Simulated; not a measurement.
# B2Au, a composed functional: a self-consistent calculation at fixed positions

Program: an electronic-structure code (development build), plane waves with its own PAW datasets. The cell is strained, with displaced atoms. It was generated, and needn't be a real material.

## Input

Lengths are in Å, energies in eV and positions fractional. Keys for the starting density, mixing and convergence are left out.

```yaml
crystal:
  lattice:
    - [3.096162, 0.013887, -0.004306]
    - [-1.536055, 2.743986, -0.00161]
    - [-0.004827, -0.004871, 3.555414]
  atoms:
    - { symbol: B, position: [0.365029, 0.650561, 0.507032] }
    - { symbol: B, position: [0.676313, 0.349248, 0.454993] }
    - { symbol: Au, position: [0.973317, 0.979395, 0.008485] }
kpoints:
  mp_grid: { grid: [4, 4, 3], shift: [0, 0, 0] }
magnetization:
  spin_polarized: false
scf:
  occupations: { method: gaussian, width: 0.0593 }
hamiltonian:
  pseudopotentials: { kind: paw }
  xc:
    exchange: pbe
    correlation: pbe
    exx: { coeff: 0.431, omega: 0.181 }
basis:
  ecutwfc: 420
```

## Result

The hybrid ran on the mesh above. Its free energy and density were then corrected to a 7×6×5 mesh, by adding the change that a PBE run showed between the two meshes.

- Free energy: -13463.7408 eV per cell, -4487.9136 eV per atom (its zero depends on the PAW datasets)
- Valence electrons: 25
- k-points at the start of the run: 26
- Spin: not polarised

Electrons near each atom are the smooth valence density's integral over a sphere (radii in Å: B 1.15, Au 1.40). The spheres may overlap, only waves up to 11 Å⁻¹ are summed, and the values aren't ionic charges.

| Atom | Electrons |
|---|---|
| B 1 | 3.11 |
| B 2 | 3.13 |
| Au 3 | 18.04 |

Long-wave Fourier components of the smooth valence density, as its integral over the cell times exp(-iG·r), in electrons:

| h k l | d, Å | Re | Im |
|---|---|---|---|
| 0 0 1 | 3.555 | 9.86 | -1.11 |
| 0 1 0 | 2.751 | 9.28 | 1.40 |
| 1 0 0 | 2.708 | 9.26 | 1.96 |
| 1 -1 0 | 2.688 | 9.88 | 0.50 |
| 0 1 -1 | 2.179 | 9.03 | 1.38 |
| 0 1 1 | 2.173 | 8.79 | 0.70 |
| 1 0 -1 | 2.158 | 8.38 | 1.66 |
| 1 0 1 | 2.151 | 8.78 | 0.91 |
| 1 -1 -1 | 2.145 | 8.40 | 0.62 |
| 1 -1 1 | 2.143 | 8.12 | -0.12 |
| 0 0 2 | 1.778 | 6.42 | -0.44 |
| 1 1 0 | 1.584 | 4.34 | 1.26 |
| 1 -2 0 | 1.572 | 4.22 | -0.38 |
| 2 -1 0 | 1.548 | 3.86 | 0.89 |

This state isn't known to be the ground state.
